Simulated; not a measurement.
# B2Co3Hf, a composed functional: a self-consistent calculation at fixed positions

Program: an electronic-structure code (development build), plane waves with its own PAW datasets. The cell matches entry 1511014 of the Crystallography Open Database, at 1.005 times its volume per atom.

## Input

Lengths are in Å, energies in eV and positions fractional. Keys for the starting density, mixing and convergence are left out.

```yaml
crystal:
  lattice:
    - [2.424012, 4.198509, 0.0]
    - [-2.424012, 4.198509, 0.0]
    - [0.0, 0.0, 3.041033]
  atoms:
    - { symbol: B, position: [0.3333, 0.3334, 0.0] }
    - { symbol: B, position: [0.6666, 0.6667, 0.0] }
    - { symbol: Co, position: [0.5, 0.5, 0.5] }
    - { symbol: Co, position: [0.5, 0.0, 0.5] }
    - { symbol: Co, position: [0.0, 0.5, 0.5] }
    - { symbol: Hf, position: [0.0, 0.0, 0.0] }
kpoints:
  mp_grid: { grid: [3, 3, 4], shift: [0, 0, 0] }
magnetization:
  spin_polarized: false
scf:
  occupations: { method: cold, width: 0.2415 }
hamiltonian:
  pseudopotentials: { kind: paw }
  xc:
    exchange: pbe
    correlation: pbe
    exx: { coeff: 0.486, omega: 0.149 }
basis:
  ecutwfc: 420
```

## Result

The hybrid ran on the mesh above. Its free energy and density were then corrected to a 4×4×6 mesh, by adding the change that a PBE run showed between the two meshes.

- Free energy: -31401.7680 eV per cell, -5233.6280 eV per atom (its zero depends on the PAW datasets)
- Valence electrons: 83
- k-points at the start of the run: 12
- Spin: not polarised

Electrons near each atom are the smooth valence density's integral over a sphere (radii in Å: B 1.15, Co 1.39, Hf 1.40). The spheres may overlap, only waves up to 11 Å⁻¹ are summed, and the values aren't ionic charges.

| Atom | Electrons |
|---|---|
| B 1 | 3.08 |
| B 2 | 3.08 |
| Co 3 | 17.72 |
| Co 4 | 17.71 |
| Co 5 | 17.71 |
| Hf 6 | 23.64 |

Long-wave Fourier components of the smooth valence density, as its integral over the cell times exp(-iG·r), in electrons:

| h k l | d, Å | Re | Im |
|---|---|---|---|
| 0 1 0 | 4.199 | 4.09 | 0.00 |
| 1 0 0 | 4.199 | 4.09 | 0.00 |
| 1 1 0 | 4.199 | 4.13 | 0.00 |
| 0 0 1 | 3.041 | -18.2 | 0.00 |
| 0 1 1 | 2.463 | 25.2 | 0.00 |
| 0 1 -1 | 2.463 | 25.2 | 0.00 |
| 1 0 1 | 2.463 | 25.2 | 0.00 |
| 1 0 -1 | 2.463 | 25.2 | 0.00 |
| 1 1 1 | 2.463 | 25.2 | 0.00 |
| 1 1 -1 | 2.463 | 25.2 | 0.00 |
| 1 -1 0 | 2.424 | 5.20 | 0.00 |
| 1 2 0 | 2.424 | 5.18 | 0.00 |
| 2 1 0 | 2.424 | 5.18 | 0.00 |
| 0 2 0 | 2.099 | 42.1 | 0.00 |

This state isn't known to be the ground state.
